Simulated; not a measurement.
# Mg2Br4, a composed functional: a self-consistent calculation at fixed positions

Program: an electronic-structure code (development build), plane waves with its own PAW datasets. The cell is disordered. It was generated, and needn't be a real material.

## Input

Lengths are in Å, energies in eV and positions fractional. Keys for the starting density, mixing and convergence are left out.

```yaml
crystal:
  lattice:
    - [5.989134, -1.197687, -0.027214]
    - [-0.179492, 5.047938, 0.746426]
    - [-0.688183, -0.138549, 5.514907]
  atoms:
    - { symbol: Mg, position: [0.361564, 0.163326, 0.447032] }
    - { symbol: Mg, position: [0.343527, 0.639218, 0.854839] }
    - { symbol: Br, position: [0.823067, 0.55148, 0.826739] }
    - { symbol: Br, position: [0.079696, 0.60669, 0.309515] }
    - { symbol: Br, position: [0.780783, 0.001531, 0.083422] }
    - { symbol: Br, position: [0.862838, 0.099583, 0.579344] }
kpoints:
  mp_grid: { grid: [3, 4, 4], shift: [0.0, 0.0, 0.0] }
magnetization:
  spin_polarized: false
scf:
  occupations: { method: fermi_dirac, width: 0.0312 }
  lower_state_search: "off"
hamiltonian:
  pseudopotentials: { kind: paw }
  xc: { exchange: b88, correlation: none }
basis:
  ecutwfc: 420
```

## Result

- Free energy: -14819.1138 eV per cell, -2469.8523 eV per atom (its zero depends on the PAW datasets)
- Energy extrapolated to zero smearing: -14819.1044 eV per cell
- Valence electrons: 48
- k-points at the start of the run: 26
- Spin: not polarised

Electrons near each atom are the smooth valence density's integral over a sphere (radii in Å: Mg 1.40, Br 1.40). The spheres may overlap, only waves up to 11 Å⁻¹ are summed, and the values aren't ionic charges.

| Atom | Electrons |
|---|---|
| Mg 1 | 8.60 |
| Mg 2 | 8.58 |
| Br 3 | 6.06 |
| Br 4 | 6.04 |
| Br 5 | 6.02 |
| Br 6 | 6.03 |

Long-wave Fourier components of the smooth valence density, as its integral over the cell times exp(-iG·r), in electrons:

| h k l | d, Å | Re | Im |
|---|---|---|---|
| 1 0 0 | 5.918 | 1.64 | -1.82 |
| 0 0 1 | 5.491 | -2.45 | 3.67 |
| 0 1 0 | 4.945 | -0.61 | 1.12 |
| 1 -1 0 | 4.280 | -3.69 | 3.77 |
| 1 0 -1 | 4.232 | 1.56 | 8.07 |
| 0 1 1 | 3.873 | -11.2 | 5.46 |
| 1 0 1 | 3.846 | -1.42 | 2.23 |
| 1 -1 -1 | 3.664 | 2.95 | 9.14 |
| 0 1 -1 | 3.504 | -2.12 | 16.9 |
| 1 1 0 | 3.445 | 0.30 | 6.96 |
| 1 -1 1 | 3.146 | -7.44 | 9.30 |
| 2 0 0 | 2.959 | -7.16 | 16.8 |
| 1 1 1 | 2.937 | 13.3 | 7.27 |
| 1 1 -1 | 2.899 | 3.63 | -8.54 |

This state isn't known to be the ground state.
